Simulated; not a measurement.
# Cs2Au2S2, a composed functional: a self-consistent calculation at fixed positions

Program: an electronic-structure code (development build), plane waves with its own PAW datasets. The cell is a known structure type with other elements put in, at an estimated volume. It was generated, and needn't be a real material.

## Input

Lengths are in Å, energies in eV and positions fractional. Keys for the starting density, mixing and convergence are left out.

```yaml
crystal:
  lattice:
    - [3.303403, 4.113533, 0.0]
    - [3.303403, -4.113533, 0.0]
    - [0.0, 0.0, -6.833182]
  atoms:
    - { symbol: Cs, position: [0.373, 0.627, 0.75] }
    - { symbol: Cs, position: [0.627, 0.373, 0.25] }
    - { symbol: Au, position: [0.0, 0.0, 0.0] }
    - { symbol: Au, position: [0.0, 0.0, 0.5] }
    - { symbol: S, position: [0.792, 0.208, 0.75] }
    - { symbol: S, position: [0.208, 0.792, 0.25] }
kpoints:
  mp_grid: { grid: [4, 4, 3], shift: [0.5, 0.5, 0.5] }
magnetization:
  spin_polarized: false
scf:
  occupations: { method: gaussian, width: 0.2316 }
  lower_state_search: "off"
hamiltonian:
  pseudopotentials: { kind: paw }
  xc: { exchange: b88, correlation: lda }
basis:
  ecutwfc: 420
```

## Result

- Free energy: -39931.0534 eV per cell, -6655.1756 eV per atom (its zero depends on the PAW datasets)
- Energy extrapolated to zero smearing: -39931.0534 eV per cell
- Valence electrons: 68
- k-points at the start of the run: 12
- Spin: not polarised

Electrons near each atom are the smooth valence density's integral over a sphere (radii in Å: Cs 1.40, Au 1.40, S 1.32). The spheres may overlap, only waves up to 11 Å⁻¹ are summed, and the values aren't ionic charges.

| Atom | Electrons |
|---|---|
| Cs 1 | 6.73 |
| Cs 2 | 6.73 |
| Au 3 | 17.87 |
| Au 4 | 17.87 |
| S 5 | 5.39 |
| S 6 | 5.39 |

Long-wave Fourier components of the smooth valence density, as its integral over the cell times exp(-iG·r), in electrons:

| h k l | d, Å | Re | Im |
|---|---|---|---|
| 0 1 0 | 5.151 | 26.1 | 0.00 |
| 1 0 0 | 5.151 | 26.1 | 0.00 |
| 1 -1 0 | 4.114 | 21.8 | 0.00 |
| 0 1 1 | 4.113 | 0.73 | 0.00 |
| 0 1 -1 | 4.113 | -0.73 | 0.00 |
| 1 0 1 | 4.113 | -0.73 | 0.00 |
| 1 0 -1 | 4.113 | 0.73 | 0.00 |
| 1 -1 1 | 3.524 | -11.3 | 0.00 |
| 1 -1 -1 | 3.524 | 11.3 | 0.00 |
| 0 0 2 | 3.417 | 11.8 | 0.00 |
| 1 1 0 | 3.303 | 38.4 | 0.00 |
| 0 1 2 | 2.847 | 25.0 | 0.00 |
| 0 1 -2 | 2.847 | 25.0 | 0.00 |
| 1 0 2 | 2.847 | 25.0 | 0.00 |

This state isn't known to be the ground state.
